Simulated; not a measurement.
# Be3Br6, a composed functional: a self-consistent calculation at fixed positions

Program: an electronic-structure code (development build), plane waves with its own PAW datasets. The cell is a known structure type with other elements put in, then strained and with its atoms displaced. It was generated, and needn't be a real material.

## Input

Lengths are in Å, energies in eV and positions fractional. Keys for the starting density, mixing and convergence are left out.

```yaml
crystal:
  lattice:
    - [3.239362, 5.696001, -0.112259]
    - [-3.407591, 5.793128, -0.072299]
    - [-0.043875, -0.116993, 7.384045]
  atoms:
    - { symbol: Be, position: [0.485282, 0.516101, 0.986624] }
    - { symbol: Be, position: [0.463264, 0.054726, 0.32212] }
    - { symbol: Be, position: [0.017132, 0.501972, 0.652682] }
    - { symbol: Br, position: [0.184096, 0.223279, 0.481772] }
    - { symbol: Br, position: [0.799209, 0.377733, 0.808934] }
    - { symbol: Br, position: [0.563304, 0.25765, 0.210821] }
    - { symbol: Br, position: [0.748121, 0.795285, 0.501362] }
    - { symbol: Br, position: [0.226836, 0.606452, 0.812548] }
    - { symbol: Br, position: [0.401398, 0.805851, 0.166177] }
kpoints:
  mp_grid: { grid: [3, 3, 3], shift: [0.0, 0.5, 0.0] }
magnetization:
  spin_polarized: false
scf:
  occupations: { method: cold, width: 0.0722 }
  lower_state_search: "off"
hamiltonian:
  pseudopotentials: { kind: paw }
  xc: { exchange: r2scan, correlation: pbesol }
basis:
  ecutwfc: 500
```

## Result

- Free energy: -17084.2871 eV per cell, -1898.2541 eV per atom (its zero depends on the PAW datasets)
- Energy extrapolated to zero smearing: -17084.2871 eV per cell
- Valence electrons: 48
- k-points at the start of the run: 14
- Spin: not polarised

Electrons near each atom are the smooth valence density's integral over a sphere (radii in Å: Be 1.31, Br 1.40). The spheres may overlap, only waves up to 11 Å⁻¹ are summed, and the values aren't ionic charges.

| Atom | Electrons |
|---|---|
| Be 1 | 2.29 |
| Be 2 | 2.51 |
| Be 3 | 2.14 |
| Br 4 | 6.35 |
| Br 5 | 6.19 |
| Br 6 | 6.29 |
| Br 7 | 6.26 |
| Br 8 | 6.34 |
| Br 9 | 6.26 |

Long-wave Fourier components of the smooth valence density, as its integral over the cell times exp(-iG·r), in electrons:

| h k l | d, Å | Re | Im |
|---|---|---|---|
| 0 0 1 | 7.381 | -3.08 | -0.53 |
| 0 1 0 | 5.826 | -5.47 | -1.12 |
| 1 1 0 | 5.740 | -2.07 | -1.83 |
| 1 0 0 | 5.678 | -6.12 | -1.22 |
| 1 1 -1 | 4.604 | 13.3 | -1.80 |
| 0 1 -1 | 4.585 | -3.59 | 11.0 |
| 0 1 1 | 4.561 | -6.07 | -8.31 |
| 1 0 -1 | 4.560 | -3.95 | -12.5 |
| 1 1 1 | 4.462 | 13.2 | 1.59 |
| 1 0 1 | 4.444 | -6.18 | 9.19 |
| 0 0 2 | 3.690 | -3.25 | 1.02 |
| 1 2 0 | 3.360 | -4.57 | -2.15 |
| 1 -1 0 | 3.322 | -3.21 | 1.17 |
| 2 1 0 | 3.275 | -2.73 | -2.14 |

This state isn't known to be the ground state.
